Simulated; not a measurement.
# Br3Cd8N4, PBE: a self-consistent calculation at fixed positions

Program: an electronic-structure code (development build), plane waves with its own PAW datasets. The cell is a crystal's, with a point defect. It was generated, and needn't be a real material.

## Input

Lengths are in Å, energies in eV and positions fractional. Keys for the starting density, mixing and convergence are left out.

```yaml
crystal:
  lattice:
    - [6.563375, 0.08025, -0.001888]
    - [0.098668, 7.954814, -0.004884]
    - [-0.00185, -0.00389, 6.415481]
  atoms:
    - { symbol: Br, position: [0.387804, 0.378556, 0.346733] }
    - { symbol: Br, position: [0.566516, 0.622192, 0.896303] }
    - { symbol: Br, position: [0.932265, 0.116989, 0.387846] }
    - { symbol: Cd, position: [0.583824, 0.700214, 0.310939] }
    - { symbol: Cd, position: [0.356856, 0.333489, 0.856333] }
    - { symbol: Cd, position: [0.860021, 0.197175, 0.849061] }
    - { symbol: Cd, position: [0.130579, 0.817876, 0.342921] }
    - { symbol: Cd, position: [0.476047, 0.987946, 0.639676] }
    - { symbol: Cd, position: [0.543804, 0.023562, 0.150636] }
    - { symbol: Cd, position: [0.023468, 0.488761, 0.132912] }
    - { symbol: Cd, position: [0.965663, 0.534237, 0.64976] }
    - { symbol: "N", position: [0.415955, 0.87192, 0.365735] }
    - { symbol: "N", position: [0.589344, 0.103235, 0.876737] }
    - { symbol: "N", position: [0.068898, 0.369935, 0.872852] }
    - { symbol: "N", position: [0.921187, 0.617052, 0.384432] }
kpoints:
  mp_grid: { grid: [3, 3, 3], shift: [0.5, 0.0, 0.0] }
magnetization:
  spin_polarized: false
scf:
  occupations: { method: fermi_dirac }
  lower_state_search: "off"
hamiltonian:
  pseudopotentials: { kind: paw }
  xc: pbe
basis:
  ecutwfc: 420
```

## Result

- Free energy: -75915.3688 eV per cell, -5061.0246 eV per atom (its zero depends on the PAW datasets)
- Energy extrapolated to zero smearing: -75915.3341 eV per cell
- Valence electrons: 201
- k-points at the start of the run: 14
- Spin: not polarised

Electrons near each atom are the smooth valence density's integral over a sphere (radii in Å: Br 1.40, Cd 1.40, N 1.02). The spheres may overlap, only waves up to 11 Å⁻¹ are summed, and the values aren't ionic charges.

| Atom | Electrons |
|---|---|
| Br 1 | 6.09 |
| Br 2 | 6.11 |
| Br 3 | 6.09 |
| Cd 4 | 19.32 |
| Cd 5 | 19.00 |
| Cd 6 | 19.16 |
| Cd 7 | 19.07 |
| Cd 8 | 19.11 |
| Cd 9 | 19.21 |
| Cd 10 | 19.18 |
| Cd 11 | 19.26 |
| N 12 | 5.26 |
| N 13 | 5.07 |
| N 14 | 5.14 |
| N 15 | 4.97 |

Long-wave Fourier components of the smooth valence density, as its integral over the cell times exp(-iG·r), in electrons:

| h k l | d, Å | Re | Im |
|---|---|---|---|
| 0 1 0 | 7.953 | -5.13 | -1.62 |
| 1 0 0 | 6.562 | -6.84 | 0.46 |
| 0 0 1 | 6.415 | 2.31 | -7.59 |
| 1 1 0 | 5.124 | -47.8 | 1.13 |
| 1 -1 0 | 5.001 | -51.3 | 12.2 |
| 0 1 -1 | 4.996 | -56.4 | -33.2 |
| 0 1 1 | 4.990 | 37.5 | -45.4 |
| 1 0 -1 | 4.589 | 1.18 | 2.00 |
| 1 0 1 | 4.586 | -8.26 | 9.15 |
| 1 1 -1 | 4.006 | 3.12 | 20.2 |
| 1 1 1 | 4.001 | -11.0 | 9.07 |
| 0 2 0 | 3.977 | 18.9 | -4.08 |
| 1 -1 1 | 3.945 | -1.99 | 19.4 |
| 1 -1 -1 | 3.944 | 6.07 | 23.3 |

This state isn't known to be the ground state.
